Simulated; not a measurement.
# Ba2Fe4S6Br, r2SCAN: a self-consistent calculation at fixed positions

Program: an electronic-structure code (development build), plane waves with its own PAW datasets. The cell is a crystal's, with a point defect. It was generated, and needn't be a real material.

## Input

Lengths are in Å, energies in eV and positions fractional. Keys for the starting density, mixing and convergence are left out.

```yaml
crystal:
  lattice:
    - [4.800508, 5.788971, -0.008153]
    - [4.537143, -5.58278, 0.047511]
    - [-0.023686, 0.026227, -5.31442]
  atoms:
    - { symbol: Ba, position: [0.687307, 0.31074, 0.758891] }
    - { symbol: Ba, position: [0.294055, 0.67138, 0.245404] }
    - { symbol: Fe, position: [0.856745, 0.855727, 0.981439] }
    - { symbol: Fe, position: [0.155259, 0.154123, 0.516345] }
    - { symbol: Fe, position: [0.154456, 0.166158, 0.000877] }
    - { symbol: Fe, position: [0.873207, 0.860892, 0.530508] }
    - { symbol: S, position: [0.564956, 0.830504, 0.758246] }
    - { symbol: S, position: [0.400076, 0.159188, 0.247214] }
    - { symbol: S, position: [0.839456, 0.570388, 0.23036] }
    - { symbol: S, position: [0.161931, 0.411383, 0.744217] }
    - { symbol: S, position: [0.097419, 0.891443, 0.727922] }
    - { symbol: S, position: [0.883605, 0.139252, 0.242085] }
    - { symbol: Br, position: [0.601688, 0.946322, 0.426689] }
kpoints:
  mp_grid: { grid: [3, 3, 4], shift: [0.5, 0.0, 0.5] }
magnetization:
  spin_polarized: false
scf:
  occupations: { method: gaussian, width: 0.0146 }
  lower_state_search: "off"
hamiltonian:
  pseudopotentials: { kind: paw }
  xc: r2scan
basis:
  ecutwfc: 500
```

## Result

- Free energy: -38102.7581 eV per cell, -2930.9814 eV per atom (its zero depends on the PAW datasets)
- Energy extrapolated to zero smearing: -38102.7572 eV per cell
- Valence electrons: 127
- k-points at the start of the run: 18
- Spin: not polarised

Electrons near each atom are the smooth valence density's integral over a sphere (radii in Å: Ba 1.40, Fe 1.40, S 1.32, Br 1.40). The spheres may overlap, only waves up to 11 Å⁻¹ are summed, and the values aren't ionic charges.

| Atom | Electrons |
|---|---|
| Ba 1 | 7.30 |
| Ba 2 | 7.33 |
| Fe 3 | 15.74 |
| Fe 4 | 15.99 |
| Fe 5 | 15.84 |
| Fe 6 | 16.25 |
| S 7 | 5.70 |
| S 8 | 5.41 |
| S 9 | 5.25 |
| S 10 | 5.43 |
| S 11 | 5.87 |
| S 12 | 5.40 |
| Br 13 | 6.82 |

Long-wave Fourier components of the smooth valence density, as its integral over the cell times exp(-iG·r), in electrons:

| h k l | d, Å | Re | Im |
|---|---|---|---|
| 1 0 0 | 7.376 | 31.5 | 0.35 |
| 0 1 0 | 7.056 | 37.1 | -1.52 |
| 1 -1 0 | 5.681 | 44.9 | 4.19 |
| 0 0 1 | 5.314 | -3.47 | 3.36 |
| 1 1 0 | 4.665 | -14.7 | 2.86 |
| 1 0 -1 | 4.313 | 5.11 | -4.50 |
| 1 0 1 | 4.311 | -1.49 | 4.16 |
| 0 1 -1 | 4.272 | -5.27 | -4.39 |
| 0 1 1 | 4.218 | -5.59 | 0.89 |
| 1 -1 1 | 3.901 | 2.60 | 6.40 |
| 1 -1 -1 | 3.861 | 0.76 | -8.15 |
| 2 0 0 | 3.688 | -16.6 | -1.84 |
| 2 -1 0 | 3.566 | 38.7 | -6.92 |
| 0 2 0 | 3.528 | -17.9 | 3.72 |

This state isn't known to be the ground state.
